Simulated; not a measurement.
# I2Ge8O4Li2, r2SCAN: a self-consistent calculation at fixed positions

Program: an electronic-structure code (development build), plane waves with its own PAW datasets. The cell is a known structure type with other elements put in, at an estimated volume. It was generated, and needn't be a real material.

## Input

Lengths are in Å, energies in eV and positions fractional. Keys for the starting density, mixing and convergence are left out.

```yaml
crystal:
  lattice:
    - [5.670893, 0.0, 0.0]
    - [0.0, 5.670893, 0.0]
    - [0.0, 0.0, 10.653168]
  atoms:
    - { symbol: I, position: [0.0, 0.5, 0.77478] }
    - { symbol: I, position: [0.5, 0.0, 0.22522] }
    - { symbol: Ge, position: [0.2239, 0.2761, 0.2565] }
    - { symbol: Ge, position: [0.2761, 0.7761, 0.7435] }
    - { symbol: Ge, position: [0.7761, 0.7239, 0.2565] }
    - { symbol: Ge, position: [0.7239, 0.2239, 0.7435] }
    - { symbol: Ge, position: [0.1851, 0.3149, 0.5975] }
    - { symbol: Ge, position: [0.3149, 0.8149, 0.4025] }
    - { symbol: Ge, position: [0.8149, 0.6851, 0.5975] }
    - { symbol: Ge, position: [0.6851, 0.1851, 0.4025] }
    - { symbol: O, position: [0.1926, 0.3074, 0.896] }
    - { symbol: O, position: [0.3074, 0.8074, 0.104] }
    - { symbol: O, position: [0.8074, 0.6926, 0.896] }
    - { symbol: O, position: [0.6926, 0.1926, 0.104] }
    - { symbol: Li, position: [0.0, 0.5, 0.4148] }
    - { symbol: Li, position: [0.5, 0.0, 0.5852] }
kpoints:
  mp_grid: { grid: [3, 3, 2], shift: [0.5, 0.5, 0.5] }
magnetization:
  spin_polarized: false
scf:
  occupations: { method: fermi_dirac }
  lower_state_search: "off"
hamiltonian:
  pseudopotentials: { kind: paw }
  xc: r2scan
basis:
  ecutwfc: 500
```

## Result

- Free energy: -52131.7997 eV per cell, -3258.2375 eV per atom (its zero depends on the PAW datasets)
- Energy extrapolated to zero smearing: -52131.6718 eV per cell
- Valence electrons: 176
- k-points at the start of the run: 3
- Spin: not polarised

Electrons near each atom are the smooth valence density's integral over a sphere (radii in Å: I 1.40, Ge 1.40, O 0.95, Li 1.40). The spheres may overlap, only waves up to 11 Å⁻¹ are summed, and the values aren't ionic charges.

| Atom | Electrons |
|---|---|
| I 1 | 15.91 |
| I 2 | 15.91 |
| Ge 3 | 12.86 |
| Ge 4 | 12.86 |
| Ge 5 | 12.86 |
| Ge 6 | 12.86 |
| Ge 7 | 12.90 |
| Ge 8 | 12.90 |
| Ge 9 | 12.90 |
| Ge 10 | 12.90 |
| O 11 | 5.48 |
| O 12 | 5.48 |
| O 13 | 5.48 |
| O 14 | 5.48 |
| Li 15 | 3.24 |
| Li 16 | 3.24 |

Long-wave Fourier components of the smooth valence density, as its integral over the cell times exp(-iG·r), in electrons:

| h k l | d, Å | Re | Im |
|---|---|---|---|
| 0 0 1 | 10.653 | -27.1 | 0.00 |
| 0 0 2 | 5.327 | -49.4 | 0.00 |
| 0 1 1 | 5.006 | 0.00 | -32.1 |
| 0 1 -1 | 5.006 | 0.00 | 32.1 |
| 1 0 1 | 5.006 | 0.00 | 32.1 |
| 1 0 -1 | 5.006 | 0.00 | -32.1 |
| 1 1 0 | 4.010 | -39.2 | 0.00 |
| 1 -1 0 | 4.010 | -39.2 | 0.00 |
| 0 1 2 | 3.882 | 0.00 | -2.15 |
| 0 1 -2 | 3.882 | 0.00 | 2.15 |
| 1 0 2 | 3.882 | 0.00 | 2.15 |
| 1 0 -2 | 3.882 | 0.00 | -2.15 |
| 1 1 1 | 3.753 | 3.83 | 10.0 |
| 1 1 -1 | 3.753 | 3.83 | -10.0 |

This state isn't known to be the ground state.
